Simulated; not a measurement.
# AuMnSb, a composed functional: a self-consistent calculation at fixed positions

Program: an electronic-structure code (development build), plane waves with its own PAW datasets. The cell is a known structure type with other elements put in, at an estimated volume. It was generated, and needn't be a real material.

## Input

Lengths are in Å, energies in eV and positions fractional. Keys for the starting density, mixing and convergence are left out.

```yaml
crystal:
  lattice:
    - [0.0, 3.181355, 3.181355]
    - [3.181355, 0.0, 3.181355]
    - [3.181355, 3.181355, 0.0]
  atoms:
    - { symbol: Au, position: [0.25, 0.25, 0.25] }
    - { symbol: Mn, position: [0.0, 0.0, 0.0] }
    - { symbol: Sb, position: [0.5, 0.5, 0.5] }
kpoints:
  mp_grid: { grid: [3, 3, 3], shift: [0, 0, 0] }
magnetization:
  spin_polarized: false
scf:
  occupations: { method: fermi_dirac, width: 0.1201 }
hamiltonian:
  pseudopotentials: { kind: paw }
  xc: { preset: r2scan0, exx: 0.317 }
basis:
  ecutwfc: 500
```

## Result

The hybrid ran on the mesh above. Its free energy and density were then corrected to a 5×5×5 mesh, by adding the change that an r2SCAN run showed between the two meshes.

- Free energy: -23556.8493 eV per cell, -7852.2831 eV per atom (its zero depends on the PAW datasets)
- Valence electrons: 49
- k-points at the start of the run: 4
- Spin: not polarised

Electrons near each atom are the smooth valence density's integral over a sphere (radii in Å: Au 1.40, Mn 1.40, Sb 1.40). The spheres may overlap, only waves up to 11 Å⁻¹ are summed, and the values aren't ionic charges.

| Atom | Electrons |
|---|---|
| Au 1 | 18.06 |
| Mn 2 | 14.09 |
| Sb 3 | 13.10 |

Long-wave Fourier components of the smooth valence density, as its integral over the cell times exp(-iG·r), in electrons:

| h k l | d, Å | Re | Im |
|---|---|---|---|
| 0 0 1 | 3.674 | 1.32 | -13.6 |
| 0 1 0 | 3.674 | 1.32 | -13.6 |
| 1 0 0 | 3.674 | 1.32 | -13.6 |
| 1 1 1 | 3.674 | 1.32 | 13.6 |
| 0 1 1 | 3.181 | 7.69 | 0.00 |
| 1 0 1 | 3.181 | 7.69 | 0.00 |
| 1 1 0 | 3.181 | 7.69 | 0.00 |
| 0 1 -1 | 2.250 | 23.6 | 0.00 |
| 1 0 -1 | 2.250 | 23.6 | 0.00 |
| 1 1 2 | 2.250 | 23.6 | 0.00 |
| 1 2 1 | 2.250 | 23.6 | 0.00 |
| 1 -1 0 | 2.250 | 23.6 | 0.00 |
| 2 1 1 | 2.250 | 23.6 | 0.00 |
| 0 1 2 | 1.918 | 1.73 | 6.47 |

This state isn't known to be the ground state.
